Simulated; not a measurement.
# Mo4Se4S4, PBE: a self-consistent calculation at fixed positions

Program: an electronic-structure code (development build), plane waves with its own PAW datasets. The cell is a known structure type with other elements put in, then strained and with its atoms displaced. It was generated, and needn't be a real material.

## Input

Lengths are in Å, energies in eV and positions fractional. Keys for the starting density, mixing and convergence are left out.

```yaml
crystal:
  lattice:
    - [0.048227, 4.929888, 4.752692]
    - [4.892584, 9.1e-05, 4.800828]
    - [4.679578, 4.765018, 0.213097]
  atoms:
    - { symbol: Mo, position: [0.387378, 0.402642, 0.427284] }
    - { symbol: Mo, position: [0.800695, 0.417342, 0.385264] }
    - { symbol: Mo, position: [0.421938, 0.379869, 0.808686] }
    - { symbol: Mo, position: [0.403846, 0.790236, 0.406625] }
    - { symbol: Se, position: [0.134201, 0.112176, 0.126647] }
    - { symbol: Se, position: [0.62153, 0.123964, 0.126683] }
    - { symbol: Se, position: [0.116354, 0.115659, 0.634354] }
    - { symbol: Se, position: [0.136157, 0.618259, 0.116092] }
    - { symbol: S, position: [0.635765, 0.628591, 0.627169] }
    - { symbol: S, position: [0.107622, 0.629984, 0.620555] }
    - { symbol: S, position: [0.621631, 0.639509, 0.106338] }
    - { symbol: S, position: [0.630656, 0.121669, 0.632086] }
kpoints:
  mp_grid: { grid: [3, 3, 4], shift: [0.0, 0.0, 0.0] }
magnetization:
  spin_polarized: false
scf:
  occupations: { method: fermi_dirac }
  lower_state_search: "off"
hamiltonian:
  pseudopotentials: { kind: paw }
  xc: pbe
basis:
  ecutwfc: 420
```

## Result

- Free energy: -45312.2813 eV per cell, -3776.0234 eV per atom (its zero depends on the PAW datasets)
- Energy extrapolated to zero smearing: -45312.1632 eV per cell
- Valence electrons: 144
- k-points at the start of the run: 19
- Spin: not polarised

Electrons near each atom are the smooth valence density's integral over a sphere (radii in Å: Mo 1.40, Se 1.40, S 1.32). The spheres may overlap, only waves up to 11 Å⁻¹ are summed, and the values aren't ionic charges.

| Atom | Electrons |
|---|---|
| Mo 1 | 13.52 |
| Mo 2 | 13.41 |
| Mo 3 | 13.52 |
| Mo 4 | 13.48 |
| Se 5 | 15.01 |
| Se 6 | 15.05 |
| Se 7 | 14.96 |
| Se 8 | 15.06 |
| S 9 | 5.89 |
| S 10 | 5.93 |
| S 11 | 5.89 |
| S 12 | 6.02 |

Long-wave Fourier components of the smooth valence density, as its integral over the cell times exp(-iG·r), in electrons:

| h k l | d, Å | Re | Im |
|---|---|---|---|
| 1 1 1 | 5.596 | -12.1 | 23.4 |
| 0 1 0 | 5.593 | -10.2 | -20.8 |
| 1 0 0 | 5.512 | -11.9 | -22.0 |
| 0 0 1 | 5.266 | -9.45 | -19.9 |
| 1 0 1 | 4.843 | 11.0 | -0.84 |
| 0 1 1 | 4.754 | 15.8 | -0.60 |
| 1 1 0 | 4.663 | 12.9 | 0.06 |
| 1 -1 0 | 3.455 | 4.14 | -2.20 |
| 1 2 1 | 3.427 | 4.34 | 0.15 |
| 2 1 1 | 3.421 | 3.31 | -1.01 |
| 1 1 2 | 3.334 | 4.43 | 3.84 |
| 0 1 -1 | 3.300 | 2.89 | -2.12 |
| 1 0 -1 | 3.239 | 3.04 | -0.27 |
| 2 0 1 | 2.948 | -5.92 | -17.9 |

This state isn't known to be the ground state.
